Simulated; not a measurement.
# SiRh3Y, r2SCAN: a self-consistent calculation at fixed positions

Program: an electronic-structure code (development build), plane waves with its own PAW datasets. The cell is a known structure type with other elements put in, then strained and with its atoms displaced. It was generated, and needn't be a real material.

## Input

Lengths are in Å, energies in eV and positions fractional. Keys for the starting density, mixing and convergence are left out.

```yaml
crystal:
  lattice:
    - [4.39218, 0.025517, -0.04496]
    - [0.025517, 4.389291, 0.05745]
    - [-0.04496, 0.05745, 4.2809]
  atoms:
    - { symbol: Si, position: [0.531512, 0.479296, 0.512559] }
    - { symbol: Rh, position: [0.987112, 0.500801, 0.502534] }
    - { symbol: Rh, position: [0.507743, 0.002971, 0.511468] }
    - { symbol: Rh, position: [0.495061, 0.505921, 0.98621] }
    - { symbol: "Y", position: [0.999289, 0.005242, 0.980303] }
kpoints:
  mp_grid: { grid: [4, 4, 4], shift: [0.5, 0.5, 0.5] }
magnetization:
  spin_polarized: false
scf:
  occupations: { method: fermi_dirac }
  lower_state_search: "off"
hamiltonian:
  pseudopotentials: { kind: paw }
  xc: r2scan
basis:
  ecutwfc: 500
```

## Result

- Free energy: -23747.3037 eV per cell, -4749.4607 eV per atom (its zero depends on the PAW datasets)
- Energy extrapolated to zero smearing: -23747.2997 eV per cell
- Valence electrons: 66
- k-points at the start of the run: 32
- Spin: not polarised

Electrons near each atom are the smooth valence density's integral over a sphere (radii in Å: Si 1.40, Rh 1.40, Y 1.40). The spheres may overlap, only waves up to 11 Å⁻¹ are summed, and the values aren't ionic charges.

| Atom | Electrons |
|---|---|
| Si 1 | 5.79 |
| Rh 2 | 16.62 |
| Rh 3 | 16.59 |
| Rh 4 | 16.65 |
| Y 5 | 8.79 |

Long-wave Fourier components of the smooth valence density, as its integral over the cell times exp(-iG·r), in electrons:

| h k l | d, Å | Re | Im |
|---|---|---|---|
| 1 0 0 | 4.391 | -8.43 | 1.86 |
| 0 1 0 | 4.388 | -8.42 | -0.23 |
| 0 0 1 | 4.279 | -8.42 | 3.46 |
| 1 1 0 | 3.123 | -4.45 | -0.42 |
| 0 1 1 | 3.105 | -4.47 | 0.79 |
| 1 0 -1 | 3.097 | -4.49 | -1.01 |
| 1 -1 0 | 3.085 | -4.57 | -0.13 |
| 1 0 1 | 3.033 | -4.60 | -3.01 |
| 0 1 -1 | 3.023 | -4.51 | 0.35 |
| 1 -1 -1 | 2.543 | 31.0 | 0.98 |
| 1 1 1 | 2.527 | 30.7 | 0.56 |
| 1 1 -1 | 2.518 | 30.6 | -0.60 |
| 1 -1 1 | 2.464 | 29.8 | 2.04 |
| 2 0 0 | 2.196 | 26.3 | 0.90 |

This state isn't known to be the ground state.
